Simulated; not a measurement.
# H4Cl4, a composed functional: a self-consistent calculation at fixed positions

Program: an electronic-structure code (development build), plane waves with its own PAW datasets. The cell is strained, with displaced atoms. It was generated, and needn't be a real material.

## Input

Lengths are in Å, energies in eV and positions fractional. Keys for the starting density, mixing and convergence are left out.

```yaml
crystal:
  lattice:
    - [-5.332657, -0.04929, -0.023152]
    - [0.023152, 0.044716, 5.388253]
    - [2.727194, 5.497233, 2.750419]
  atoms:
    - { symbol: H, position: [0.055689, 0.97662, 0.035294] }
    - { symbol: H, position: [0.578723, 0.412835, 0.068168] }
    - { symbol: H, position: [0.714352, 0.742914, 0.471894] }
    - { symbol: H, position: [0.245228, 0.269635, 0.47736] }
    - { symbol: Cl, position: [0.846058, 0.29361, 0.512543] }
    - { symbol: Cl, position: [0.268935, 0.75449, 0.53967] }
    - { symbol: Cl, position: [0.99547, 0.530694, 0.002624] }
    - { symbol: Cl, position: [0.445544, 0.091411, 0.966828] }
kpoints:
  mp_grid: { grid: [4, 4, 4], shift: [0.5, 0.0, 0.0] }
magnetization:
  spin_polarized: false
scf:
  occupations: { method: fermi_dirac, width: 0.0114 }
  lower_state_search: "off"
hamiltonian:
  pseudopotentials: { kind: paw }
  xc: { exchange: r2scan, correlation: pbe }
basis:
  ecutwfc: 500
```

## Result

- Free energy: -4389.8632 eV per cell, -548.7329 eV per atom (its zero depends on the PAW datasets)
- Energy extrapolated to zero smearing: -4389.8632 eV per cell
- Valence electrons: 32
- k-points at the start of the run: 32
- Spin: not polarised

Electrons near each atom are the smooth valence density's integral over a sphere (radii in Å: H 0.66, Cl 1.28). The spheres may overlap, only waves up to 11 Å⁻¹ are summed, and the values aren't ionic charges.

| Atom | Electrons |
|---|---|
| H 1 | 0.28 |
| H 2 | 0.30 |
| H 3 | 0.28 |
| H 4 | 0.29 |
| Cl 5 | 5.98 |
| Cl 6 | 6.01 |
| Cl 7 | 6.01 |
| Cl 8 | 5.98 |

Long-wave Fourier components of the smooth valence density, as its integral over the cell times exp(-iG·r), in electrons:

| h k l | d, Å | Re | Im |
|---|---|---|---|
| 0 0 1 | 5.449 | 0.00 | 2.20 |
| 0 1 1 | 4.861 | 0.20 | -1.10 |
| 1 0 -1 | 4.824 | -3.20 | 0.23 |
| 0 1 0 | 4.798 | -2.14 | -1.83 |
| 1 0 0 | 4.755 | 2.65 | -2.51 |
| 1 -1 -1 | 3.806 | 0.97 | -4.97 |
| 1 1 0 | 3.774 | -1.51 | -2.57 |
| 1 -1 -2 | 3.157 | -12.2 | -3.88 |
| 1 1 -1 | 3.104 | -11.4 | 4.54 |
| 1 1 1 | 3.100 | -11.0 | 5.06 |
| 1 -1 0 | 3.085 | -11.3 | -2.62 |
| 0 1 2 | 3.035 | 0.22 | 0.06 |
| 1 0 -2 | 3.028 | 2.78 | 0.20 |
| 0 1 -1 | 2.989 | 0.66 | -2.01 |

This state isn't known to be the ground state.
